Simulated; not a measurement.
# Pt4Nb2, PBE: a self-consistent calculation at fixed positions

Program: an electronic-structure code (development build), plane waves with its own PAW datasets. The cell is a known structure type with other elements put in, at an estimated volume. It was generated, and needn't be a real material.

## Input

Lengths are in Å, energies in eV and positions fractional. Keys for the starting density, mixing and convergence are left out.

```yaml
crystal:
  lattice:
    - [5.299062, 0.0, 0.0]
    - [0.0, 5.299062, 0.0]
    - [0.0, 0.0, 3.569117]
  atoms:
    - { symbol: Pt, position: [0.305, 0.305, 0.0] }
    - { symbol: Pt, position: [0.195, 0.805, 0.5] }
    - { symbol: Pt, position: [0.695, 0.695, 0.0] }
    - { symbol: Pt, position: [0.805, 0.195, 0.5] }
    - { symbol: Nb, position: [0.0, 0.0, 0.0] }
    - { symbol: Nb, position: [0.5, 0.5, 0.5] }
kpoints:
  mp_grid: { grid: [4, 4, 5], shift: [0.0, 0.0, 0.0] }
magnetization:
  spin_polarized: false
scf:
  occupations: { method: fermi_dirac }
  lower_state_search: "off"
hamiltonian:
  pseudopotentials: { kind: paw }
  xc: pbe
basis:
  ecutwfc: 420
```

## Result

- Free energy: -59186.7618 eV per cell, -9864.4603 eV per atom (its zero depends on the PAW datasets)
- Energy extrapolated to zero smearing: -59186.6900 eV per cell
- Valence electrons: 98
- k-points at the start of the run: 18
- Spin: not polarised

Electrons near each atom are the smooth valence density's integral over a sphere (radii in Å: Pt 1.40, Nb 1.40). The spheres may overlap, only waves up to 11 Å⁻¹ are summed, and the values aren't ionic charges.

| Atom | Electrons |
|---|---|
| Pt 1 | 17.58 |
| Pt 2 | 17.58 |
| Pt 3 | 17.58 |
| Pt 4 | 17.58 |
| Nb 5 | 12.93 |
| Nb 6 | 12.93 |

Long-wave Fourier components of the smooth valence density, as the integral over the cell of the density times exp(-iG·r), in electrons:

| h k l | d, Å | Re | Im |
|---|---|---|---|
| 1 1 0 | 3.747 | 22.5 | 0.00 |
| 1 -1 0 | 3.747 | 22.5 | 0.00 |
| 0 1 1 | 2.960 | -1.13 | 0.00 |
| 0 1 -1 | 2.960 | -1.13 | 0.00 |
| 1 0 1 | 2.960 | -1.13 | 0.00 |
| 1 0 -1 | 2.960 | -1.13 | 0.00 |
| 0 2 0 | 2.650 | -17.5 | 0.00 |
| 2 0 0 | 2.650 | -17.5 | 0.00 |
| 1 1 1 | 2.584 | -32.9 | 0.00 |
| 1 1 -1 | 2.584 | -32.9 | 0.00 |
| 1 -1 1 | 2.584 | 32.9 | 0.00 |
| 1 -1 -1 | 2.584 | 32.9 | 0.00 |
| 1 2 0 | 2.370 | 20.0 | 0.00 |
| 1 -2 0 | 2.370 | -20.0 | 0.00 |

This state isn't known to be the ground state.
